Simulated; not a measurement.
# LaB6, a composed functional: a self-consistent calculation at fixed positions

Program: an electronic-structure code (development build), plane waves with its own PAW datasets. The cell is a known structure type with other elements put in, at an estimated volume, with no exact symmetry. It was generated, and needn't be a real material.

## Input

Lengths are in Å, energies in eV and positions fractional. Keys for the starting density, mixing and convergence are left out.

```yaml
crystal:
  lattice:
    - [4.21591543, 0.01639874, -0.02819693]
    - [0.01639874, 4.21595291, -0.02167085]
    - [-0.02819693, -0.02167085, 4.18387559]
  atoms:
    - { symbol: La, position: [0.006675, 0.995887, 0.998735] }
    - { symbol: B, position: [0.202831, 0.502895, 0.496219] }
    - { symbol: B, position: [0.498401, 0.203653, 0.503473] }
    - { symbol: B, position: [0.808206, 0.488407, 0.498438] }
    - { symbol: B, position: [0.504866, 0.810575, 0.495088] }
    - { symbol: B, position: [0.500888, 0.50293, 0.20109] }
    - { symbol: B, position: [0.49463, 0.495973, 0.793957] }
kpoints:
  mp_grid: { grid: [4, 4, 4], shift: [0.0, 0.0, 0.0] }
magnetization:
  spin_polarized: false
scf:
  occupations: { method: tetrahedron }
  lower_state_search: "off"
hamiltonian:
  pseudopotentials: { kind: paw }
  xc: { exchange: { b88: 0.64, slater: 0.36 }, correlation: lyp }
basis:
  ecutwfc: 420
```

## Result

- Free energy: -7092.7247 eV per cell, -1013.2464 eV per atom (its zero depends on the PAW datasets)
- Valence electrons: 29
- k-points at the start of the run: 36
- Spin: not polarised

Electrons near each atom are the smooth valence density's integral over a sphere (radii in Å: La 1.40, B 1.15). The spheres may overlap, only waves up to 11 Å⁻¹ are summed, and the values aren't ionic charges.

| Atom | Electrons |
|---|---|
| La 1 | 8.18 |
| B 2 | 3.53 |
| B 3 | 3.57 |
| B 4 | 3.43 |
| B 5 | 3.41 |
| B 6 | 3.47 |
| B 7 | 3.50 |

Long-wave Fourier components of the smooth valence density, as its integral over the cell times exp(-iG·r), in electrons:

| h k l | d, Å | Re | Im |
|---|---|---|---|
| 0 1 0 | 4.216 | -0.63 | -0.03 |
| 1 0 0 | 4.215 | -0.66 | -0.34 |
| 0 0 1 | 4.183 | -0.80 | -0.02 |
| 1 1 0 | 2.992 | 4.98 | 0.07 |
| 1 0 -1 | 2.990 | 4.98 | -0.18 |
| 0 1 -1 | 2.985 | 4.86 | 0.18 |
| 1 -1 0 | 2.970 | 4.77 | -0.20 |
| 0 1 1 | 2.954 | 5.02 | 0.29 |
| 1 0 1 | 2.950 | 4.93 | -0.15 |
| 1 1 -1 | 2.453 | 4.73 | -0.15 |
| 1 -1 -1 | 2.424 | 4.47 | -0.23 |
| 1 -1 1 | 2.419 | 4.59 | -0.14 |
| 1 1 1 | 2.415 | 4.28 | -0.06 |
| 0 2 0 | 2.108 | 3.35 | 0.27 |

This state isn't known to be the ground state.
